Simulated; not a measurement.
# Se2TlOs2, RPBE with spin-orbit coupling: a self-consistent calculation at fixed positions

Program: an electronic-structure code (development build), plane waves with its own PAW datasets. The cell is a known structure type with other elements put in, at an estimated volume. It was generated, and needn't be a real material.

## Input

Lengths are in Å, energies in eV and positions fractional. Keys for the starting density, mixing and convergence are left out.

```yaml
crystal:
  lattice:
    - [0.0, 4.00608, 0.0]
    - [4.00608, 0.0, 0.0]
    - [2.00304, 2.00304, -6.910179]
  atoms:
    - { symbol: Se, position: [0.36, 0.36, 0.28] }
    - { symbol: Se, position: [0.64, 0.64, 0.72] }
    - { symbol: Tl, position: [0.0, 0.0, 0.0] }
    - { symbol: Os, position: [0.75, 0.25, 0.5], spin: 2, spin_axis: [0.26821, 0.26821, -0.92527] }
    - { symbol: Os, position: [0.25, 0.75, 0.5], spin: 2, spin_axis: [0.26821, 0.26821, -0.92527] }
kpoints:
  mp_grid: { grid: [5, 5, 3], shift: [0.5, 0.5, 0.5] }
magnetization:
  noncollinear: true
  spin_orbit: true
scf:
  occupations: { method: fermi_dirac, width: 0.0769 }
hamiltonian:
  pseudopotentials: { kind: paw_fr }
  xc: rpbe
basis:
  ecutwfc: 420
```

## Result

- Free energy: -45297.7008 eV per cell, -9059.5402 eV per atom (its zero depends on the PAW datasets)
- Energy extrapolated to zero smearing: -45297.6687 eV per cell
- Valence electrons: 77
- k-points at the start of the run: 24
- Spin: spinor wavefunctions, with every site's spin moment under 0.01 μB

Electrons near each atom are the smooth valence density's integral over a sphere (radii in Å: Se 1.40, Tl 1.40, Os 1.40). The spheres may overlap, only waves up to 11 Å⁻¹ are summed, and the values aren't ionic charges.

| Atom | Electrons |
|---|---|
| Se 1 | 15.26 |
| Se 2 | 15.26 |
| Tl 3 | 11.14 |
| Os 4 | 14.93 |
| Os 5 | 14.93 |

Long-wave Fourier components of the smooth valence density, as its integral over the cell times exp(-iG·r), in electrons:

| h k l | d, Å | Re | Im |
|---|---|---|---|
| 0 0 1 | 6.910 | -22.7 | 0.00 |
| 0 1 0 | 3.848 | -7.18 | 0.00 |
| 0 1 1 | 3.848 | -7.18 | 0.00 |
| 1 0 0 | 3.848 | -7.18 | 0.00 |
| 1 0 1 | 3.848 | -7.18 | 0.00 |
| 0 0 2 | 3.455 | 6.69 | 0.00 |
| 0 1 2 | 3.023 | 25.9 | 0.00 |
| 0 1 -1 | 3.023 | 25.9 | 0.00 |
| 1 0 2 | 3.023 | 25.9 | 0.00 |
| 1 0 -1 | 3.023 | 25.9 | 0.00 |
| 1 1 1 | 2.833 | 10.3 | 0.00 |
| 1 -1 0 | 2.833 | 10.3 | 0.00 |
| 1 1 0 | 2.621 | 17.8 | 0.00 |
| 1 1 2 | 2.621 | 17.8 | 0.00 |

This state isn't known to be the ground state.
